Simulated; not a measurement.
# As4Pa2, r2SCAN: a self-consistent calculation at fixed positions

Program: an electronic-structure code (development build), plane waves with its own PAW datasets. The cell is strained, with displaced atoms. It was generated, and needn't be a real material.

## Input

Lengths are in Å, energies in eV and positions fractional. Keys for the starting density, mixing and convergence are left out.

```yaml
crystal:
  lattice:
    - [4.011382, 0.021518, -0.001463]
    - [0.021518, 3.983662, 0.006308]
    - [-0.002996, 0.01292, 8.209598]
  atoms:
    - { symbol: As, position: [0.963524, 0.520281, 0.327081] }
    - { symbol: As, position: [0.432774, 0.033627, 0.679619] }
    - { symbol: As, position: [0.095243, 0.978915, 0.985808] }
    - { symbol: As, position: [0.398985, 0.562867, 0.992922] }
    - { symbol: Pa, position: [0.949286, 0.453029, 0.730275] }
    - { symbol: Pa, position: [0.390876, 0.021126, 0.271881] }
kpoints:
  mp_grid: { grid: [5, 5, 3], shift: [0.0, 0.5, 0.5] }
magnetization:
  spin_polarized: false
scf:
  occupations: { method: gaussian, width: 0.0586 }
  lower_state_search: "off"
hamiltonian:
  pseudopotentials: { kind: paw }
  xc: r2scan
basis:
  ecutwfc: 500
```

## Result

- Free energy: -46776.1860 eV per cell, -7796.0310 eV per atom (its zero depends on the PAW datasets)
- Energy extrapolated to zero smearing: -46776.1813 eV per cell
- Valence electrons: 86
- k-points at the start of the run: 38
- Spin: not polarised

Electrons near each atom are the smooth valence density's integral over a sphere (radii in Å: As 1.40, Pa 1.40). The spheres may overlap, only waves up to 11 Å⁻¹ are summed, and the values aren't ionic charges.

| Atom | Electrons |
|---|---|
| As 1 | 14.41 |
| As 2 | 14.46 |
| As 3 | 14.79 |
| As 4 | 14.69 |
| Pa 5 | 9.80 |
| Pa 6 | 9.80 |

Long-wave Fourier components of the smooth valence density, as its integral over the cell times exp(-iG·r), in electrons:

| h k l | d, Å | Re | Im |
|---|---|---|---|
| 0 0 1 | 8.210 | 12.6 | 2.16 |
| 0 0 2 | 4.105 | -4.91 | 3.94 |
| 1 0 0 | 4.011 | 2.30 | -18.1 |
| 0 1 0 | 3.983 | 0.85 | 2.09 |
| 1 0 -1 | 3.605 | -2.00 | -3.76 |
| 1 0 1 | 3.603 | 0.90 | -19.9 |
| 0 1 1 | 3.588 | 5.25 | 15.0 |
| 0 1 -1 | 3.579 | -3.00 | -2.03 |
| 1 0 -2 | 2.870 | 2.05 | -22.3 |
| 1 0 2 | 2.868 | -2.91 | 5.26 |
| 0 1 2 | 2.863 | -3.47 | -5.11 |
| 0 1 -2 | 2.854 | 3.22 | 19.9 |
| 1 1 0 | 2.842 | -7.94 | -9.71 |
| 1 -1 0 | 2.811 | -11.3 | -10.3 |

This state isn't known to be the ground state.
